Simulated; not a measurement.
# Nb4Co4Cd4, PBEsol: a self-consistent calculation at fixed positions

Program: an electronic-structure code (development build), plane waves with its own PAW datasets. The cell is a known structure type with other elements put in, then strained and with its atoms displaced. It was generated, and needn't be a real material.

## Input

Lengths are in Å, energies in eV and positions fractional. Keys for the starting density, mixing and convergence are left out.

```yaml
crystal:
  lattice:
    - [6.66367, 0.031339, 0.032638]
    - [0.017872, 3.823635, -0.015143]
    - [0.037874, -0.030812, 7.830412]
  atoms:
    - { symbol: Nb, position: [0.022037, 0.230378, 0.183442] }
    - { symbol: Nb, position: [0.459699, 0.784456, 0.681769] }
    - { symbol: Nb, position: [0.512168, 0.23458, 0.31472] }
    - { symbol: Nb, position: [0.985598, 0.762002, 0.820314] }
    - { symbol: Co, position: [0.136796, 0.272576, 0.578042] }
    - { symbol: Co, position: [0.379718, 0.729827, 0.056047] }
    - { symbol: Co, position: [0.645414, 0.232043, 0.949477] }
    - { symbol: Co, position: [0.862568, 0.783603, 0.453592] }
    - { symbol: Cd, position: [0.750135, 0.276248, 0.628168] }
    - { symbol: Cd, position: [0.738098, 0.718909, 0.13255] }
    - { symbol: Cd, position: [0.273431, 0.285249, 0.876161] }
    - { symbol: Cd, position: [0.23439, 0.75506, 0.391277] }
kpoints:
  mp_grid: { grid: [3, 5, 3], shift: [0.5, 0.0, 0.5] }
magnetization:
  spin_polarized: false
scf:
  occupations: { method: methfessel_paxton, width: 0.0121 }
  lower_state_search: "off"
hamiltonian:
  pseudopotentials: { kind: paw }
  xc: pbesol
basis:
  ecutwfc: 420
```

## Result

- Free energy: -71082.1700 eV per cell, -5923.5142 eV per atom (its zero depends on the PAW datasets)
- Energy extrapolated to zero smearing: -71082.1700 eV per cell
- Valence electrons: 200
- k-points at the start of the run: 23
- Spin: not polarised

Electrons near each atom are the smooth valence density's integral over a sphere (radii in Å: Nb 1.40, Co 1.39, Cd 1.40). The spheres may overlap, only waves up to 11 Å⁻¹ are summed, and the values aren't ionic charges.

| Atom | Electrons |
|---|---|
| Nb 1 | 11.10 |
| Nb 2 | 11.17 |
| Nb 3 | 11.11 |
| Nb 4 | 11.09 |
| Co 5 | 16.72 |
| Co 6 | 16.72 |
| Co 7 | 16.68 |
| Co 8 | 16.63 |
| Cd 9 | 19.28 |
| Cd 10 | 19.34 |
| Cd 11 | 19.40 |
| Cd 12 | 19.32 |

Long-wave Fourier components of the smooth valence density, as its integral over the cell times exp(-iG·r), in electrons:

| h k l | d, Å | Re | Im |
|---|---|---|---|
| 0 0 1 | 7.830 | -0.52 | 3.19 |
| 1 0 0 | 6.663 | -2.58 | -0.52 |
| 1 0 1 | 5.099 | -21.2 | 3.28 |
| 1 0 -1 | 5.050 | -28.6 | 0.89 |
| 0 0 2 | 3.915 | 20.3 | -4.98 |
| 0 1 0 | 3.823 | -3.34 | -0.02 |
| 0 1 -1 | 3.446 | -35.7 | -0.46 |
| 0 1 1 | 3.425 | 26.7 | -5.15 |
| 1 0 2 | 3.390 | 26.7 | 0.07 |
| 1 0 -2 | 3.361 | -29.2 | 0.79 |
| 2 0 0 | 3.332 | -34.5 | 1.47 |
| 1 1 0 | 3.330 | 1.71 | 4.13 |
| 1 -1 0 | 3.303 | -0.14 | 1.84 |
| 2 0 1 | 3.076 | 8.11 | -1.30 |

This state isn't known to be the ground state.
